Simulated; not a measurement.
# Br4Rb2I2Pd, PBE: a self-consistent calculation at fixed positions

Program: an electronic-structure code (development build), plane waves with its own PAW datasets. The cell is a slab in vacuum. It was generated, and needn't be a real material.

## Input

Lengths are in Å, energies in eV and positions fractional. Keys for the starting density, mixing and convergence are left out.

```yaml
crystal:
  lattice:
    - [7.722318, 0.0, 0.0]
    - [-2.777132, 7.158882, 0.0]
    - [0.0, 0.0, 21.21167056]
  atoms:
    - { symbol: Br, position: [0.535572, 0.874506, 0.56594742] }
    - { symbol: Br, position: [0.340242, 0.06932, 0.45072126] }
    - { symbol: Br, position: [0.937478, 0.665748, 0.44005919] }
    - { symbol: Br, position: [0.123061, 0.476817, 0.55882508] }
    - { symbol: Rb, position: [0.875628, 0.150927, 0.43133851] }
    - { symbol: Rb, position: [0.601237, 0.39779, 0.57009083] }
    - { symbol: I, position: [0.059256, 0.946529, 0.5992772] }
    - { symbol: I, position: [0.429083, 0.581165, 0.4007228] }
    - { symbol: Pd, position: [0.254499, 0.7784, 0.50525746] }
kpoints:
  mp_grid: { grid: [3, 3, 1], shift: [0.0, 0.5, 0.0] }
magnetization:
  spin_polarized: false
scf:
  occupations: { method: fermi_dirac, width: 0.0782 }
  lower_state_search: "off"
hamiltonian:
  pseudopotentials: { kind: paw }
  xc: pbe
efield:
  axis: 3
  dipole_correction: true
basis:
  ecutwfc: 420
```

## Result

- Free energy: -39672.8757 eV per cell, -4408.0973 eV per atom (its zero depends on the PAW datasets)
- Energy extrapolated to zero smearing: -39672.8328 eV per cell
- Valence electrons: 98
- k-points at the start of the run: 5
- Spin: not polarised

Electrons near each atom are the smooth valence density's integral over a sphere (radii in Å: Br 1.40, Rb 1.40, I 1.40, Pd 1.40). The spheres may overlap, only waves up to 11 Å⁻¹ are summed, and the values aren't ionic charges.

| Atom | Electrons |
|---|---|
| Br 1 | 6.09 |
| Br 2 | 6.10 |
| Br 3 | 5.98 |
| Br 4 | 6.07 |
| Rb 5 | 7.42 |
| Rb 6 | 7.42 |
| I 7 | 14.97 |
| I 8 | 14.97 |
| Pd 9 | 17.20 |

Long-wave Fourier components of the smooth valence density, as its integral over the cell times exp(-iG·r), in electrons:

| h k l | d, Å | Re | Im |
|---|---|---|---|
| 0 0 1 | 21.212 | -86.7 | 1.28 |
| 0 0 2 | 10.606 | 57.6 | -2.18 |
| 1 0 0 | 7.200 | 0.07 | -24.8 |
| 0 1 0 | 7.159 | 3.05 | 24.5 |
| 0 0 3 | 7.071 | -22.0 | 2.48 |
| 1 0 1 | 6.818 | 0.50 | 32.6 |
| 1 0 -1 | 6.818 | -0.57 | 13.1 |
| 0 1 1 | 6.783 | -2.96 | -11.2 |
| 0 1 -1 | 6.783 | -3.01 | -33.2 |
| 1 -1 0 | 6.354 | -3.16 | -1.70 |
| 1 -1 1 | 6.087 | 17.3 | 2.57 |
| 1 -1 -1 | 6.087 | -4.75 | 1.77 |
| 1 0 2 | 5.957 | -1.17 | -32.1 |
| 1 0 -2 | 5.957 | 1.05 | -3.61 |

This state isn't known to be the ground state.
